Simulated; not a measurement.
# OsZnF3, B3LYP: a self-consistent calculation at fixed positions

Program: an electronic-structure code (development build), plane waves with its own PAW datasets. The cell is a known structure type with other elements put in, at an estimated volume. It was generated, and needn't be a real material.

## Input

Lengths are in Å, energies in eV and positions fractional. Keys for the starting density, mixing and convergence are left out.

```yaml
crystal:
  lattice:
    - [3.546591, 0.0, 0.0]
    - [0.0, 3.546591, 0.0]
    - [0.0, 0.0, 3.546591]
  atoms:
    - { symbol: Os, position: [0.5, 0.5, 0.5], spin: 1.4 }
    - { symbol: Zn, position: [0.0, 0.0, 0.0] }
    - { symbol: F, position: [0.5, 0.0, 0.0] }
    - { symbol: F, position: [0.0, 0.5, 0.0] }
    - { symbol: F, position: [0.0, 0.0, 0.5] }
  symmetry: { detect: false, time_reversal: true }
kpoints:
  mp_grid: { grid: [3, 3, 3], shift: [0, 0, 0] }
magnetization:
  spin_polarized: true
scf:
  occupations: { method: fermi_dirac, width: 0.0566 }
hamiltonian:
  pseudopotentials: { kind: paw }
  xc: b3lyp
basis:
  ecutwfc: 420
```

## Result

- Free energy: -17146.9185 eV per cell, -3429.3837 eV per atom (its zero depends on the PAW datasets)
- Energy extrapolated to zero smearing: -17146.9183 eV per cell
- Valence electrons: 49
- k-points at the start of the run: 14
- Spin: collinear
- Total spin moment of the cell: about 3.1 μB

Electrons near each atom are the smooth valence density's integral over a sphere (radii in Å: Os 1.40, Zn 1.40, F 0.96). The spheres may overlap, only waves up to 11 Å⁻¹ are summed, and the values aren't ionic charges. The spin moments are the program's own, from other spheres that don't overlap.

| Atom | Electrons | Spin moment, μB |
|---|---|---|
| Os 1 | 14.59 | 2.31 |
| Zn 2 | 14.63 | 0.00 |
| F 3 | 6.94 | 0.06 |
| F 4 | 6.95 | 0.06 |
| F 5 | 6.95 | 0.06 |

Long-wave Fourier components of the smooth valence density, as its integral over the cell times exp(-iG·r), in electrons:

| h k l | d, Å | Re | Im |
|---|---|---|---|
| 0 0 1 | 3.547 | 4.37 | 0.00 |
| 0 1 0 | 3.547 | 4.37 | 0.00 |
| 1 0 0 | 3.547 | 4.38 | 0.00 |
| 0 1 1 | 2.508 | 10.3 | 0.00 |
| 0 1 -1 | 2.508 | 10.3 | 0.00 |
| 1 0 1 | 2.508 | 10.3 | 0.00 |
| 1 0 -1 | 2.508 | 10.3 | 0.00 |
| 1 1 0 | 2.508 | 10.3 | 0.00 |
| 1 -1 0 | 2.508 | 10.3 | 0.00 |
| 1 1 1 | 2.048 | -11.2 | 0.00 |
| 1 1 -1 | 2.048 | -11.2 | 0.00 |
| 1 -1 1 | 2.048 | -11.2 | 0.00 |
| 1 -1 -1 | 2.048 | -11.2 | 0.00 |
| 0 0 2 | 1.773 | 20.8 | 0.00 |

This state isn't known to be the ground state.
